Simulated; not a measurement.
# NaCd4P3, PBE0: a self-consistent calculation at fixed positions

Program: an electronic-structure code (development build), plane waves with its own PAW datasets. The cell is a known structure type with other elements put in, at an estimated volume. It was generated, and needn't be a real material.

## Input

Lengths are in Å, energies in eV and positions fractional. Keys for the starting density, mixing and convergence are left out.

```yaml
crystal:
  lattice:
    - [2.170199, 3.758888, 0.0]
    - [-2.170199, 3.758888, 0.0]
    - [0.0, -2.505925, 10.939174]
  atoms:
    - { symbol: Na, position: [0.5, 0.5, 0.5] }
    - { symbol: Cd, position: [0.09568, 0.09568, 0.28704] }
    - { symbol: Cd, position: [0.90432, 0.90432, 0.71296] }
    - { symbol: Cd, position: [0.29908, 0.29908, 0.89724] }
    - { symbol: Cd, position: [0.70092, 0.70092, 0.10276] }
    - { symbol: P, position: [0.22053, 0.22053, 0.66159] }
    - { symbol: P, position: [0.77947, 0.77947, 0.33841] }
    - { symbol: P, position: [0.0, 0.0, 0.0] }
kpoints:
  mp_grid: { grid: [3, 3, 1], shift: [0, 0, 0] }
magnetization:
  spin_polarized: false
scf:
  occupations: { method: fermi_dirac }
hamiltonian:
  pseudopotentials: { kind: paw }
  xc: pbe0
basis:
  ecutwfc: 420
```

## Result

The hybrid ran on the mesh above. Its free energy and density were then corrected to a 5×5×2 mesh, by adding the change that a PBE run showed between the two meshes.

- Free energy: -36787.3133 eV per cell, -4598.4142 eV per atom (its zero depends on the PAW datasets)
- Valence electrons: 104
- k-points at the start of the run: 4
- Spin: not polarised

Electrons near each atom are the smooth valence density's integral over a sphere (radii in Å: Na 1.40, Cd 1.40, P 1.39). The spheres may overlap, only waves up to 11 Å⁻¹ are summed, and the values aren't ionic charges.

| Atom | Electrons |
|---|---|
| Na 1 | 8.24 |
| Cd 2 | 18.80 |
| Cd 3 | 18.80 |
| Cd 4 | 18.72 |
| Cd 5 | 18.72 |
| P 6 | 4.55 |
| P 7 | 4.55 |
| P 8 | 4.47 |

Long-wave Fourier components of the smooth valence density, as its integral over the cell times exp(-iG·r), in electrons:

| h k l | d, Å | Re | Im |
|---|---|---|---|
| 0 0 1 | 10.939 | 12.9 | 0.00 |
| 0 0 2 | 5.470 | -13.3 | 0.00 |
| 0 1 0 | 3.735 | 12.4 | 0.00 |
| 1 0 0 | 3.735 | 12.4 | 0.00 |
| 1 1 -1 | 3.735 | 12.4 | 0.00 |
| 0 1 -1 | 3.664 | -8.87 | 0.00 |
| 1 0 -1 | 3.664 | -8.87 | 0.00 |
| 1 1 0 | 3.664 | -8.87 | 0.00 |
| 0 0 3 | 3.646 | 9.23 | 0.00 |
| 0 1 1 | 3.417 | 0.89 | 0.00 |
| 1 0 1 | 3.417 | 0.89 | 0.00 |
| 1 1 -2 | 3.417 | 0.89 | 0.00 |
| 0 1 -2 | 3.262 | -57.7 | 0.00 |
| 1 0 -2 | 3.262 | -57.7 | 0.00 |

This state isn't known to be the ground state.
